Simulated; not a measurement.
# Os2B4, PBE: a self-consistent calculation at fixed positions

Program: an electronic-structure code (development build), plane waves with its own PAW datasets. The cell is strained, with displaced atoms. It was generated, and needn't be a real material.

## Input

Lengths are in Å, energies in eV and positions fractional. Keys for the starting density, mixing and convergence are left out.

```yaml
crystal:
  lattice:
    - [4.84146, 0.001031, -0.052724]
    - [0.000632, 2.856407, 0.026498]
    - [-0.04588, 0.037606, 4.232666]
  atoms:
    - { symbol: Os, position: [0.999964, 0.923404, 0.127435] }
    - { symbol: Os, position: [0.510523, 0.473394, 0.890598] }
    - { symbol: B, position: [0.804893, 0.963013, 0.619735] }
    - { symbol: B, position: [0.198426, 0.971475, 0.643163] }
    - { symbol: B, position: [0.328804, 0.525082, 0.36074] }
    - { symbol: B, position: [0.678962, 0.529343, 0.308195] }
kpoints:
  mp_grid: { grid: [4, 6, 4], shift: [0.0, 0.0, 0.0] }
magnetization:
  spin_polarized: false
scf:
  occupations: { method: fermi_dirac }
  lower_state_search: "off"
hamiltonian:
  pseudopotentials: { kind: paw }
  xc: pbe
basis:
  ecutwfc: 420
```

## Result

- Free energy: -23391.7535 eV per cell, -3898.6256 eV per atom (its zero depends on the PAW datasets)
- Energy extrapolated to zero smearing: -23391.7191 eV per cell
- Valence electrons: 44
- k-points at the start of the run: 52
- Spin: not polarised

Electrons near each atom are the smooth valence density's integral over a sphere (radii in Å: Os 1.40, B 1.15). The spheres may overlap, only waves up to 11 Å⁻¹ are summed, and the values aren't ionic charges.

| Atom | Electrons |
|---|---|
| Os 1 | 15.19 |
| Os 2 | 15.30 |
| B 3 | 2.97 |
| B 4 | 3.04 |
| B 5 | 3.23 |
| B 6 | 3.53 |

Long-wave Fourier components of the smooth valence density, as the integral over the cell of the density times exp(-iG·r), in electrons:

| h k l | d, Å | Re | Im |
|---|---|---|---|
| 1 0 0 | 4.841 | -0.52 | 0.87 |
| 0 0 1 | 4.231 | 12.7 | -1.49 |
| 1 0 -1 | 3.221 | -0.77 | 12.0 |
| 1 0 1 | 3.152 | -0.71 | -10.3 |
| 0 1 0 | 2.856 | -0.97 | 3.56 |
| 1 1 0 | 2.461 | 14.7 | 3.94 |
| 1 -1 0 | 2.459 | 14.7 | -4.98 |
| 2 0 0 | 2.420 | 11.5 | -0.86 |
| 0 1 1 | 2.388 | 1.73 | -4.94 |
| 0 1 -1 | 2.348 | -4.26 | 6.70 |
| 1 -1 -1 | 2.151 | 8.34 | -2.72 |
| 1 1 1 | 2.131 | 8.71 | 1.81 |
| 1 1 -1 | 2.123 | 5.94 | 2.25 |
| 2 0 -1 | 2.121 | 8.78 | -0.23 |

This state isn't known to be the ground state.
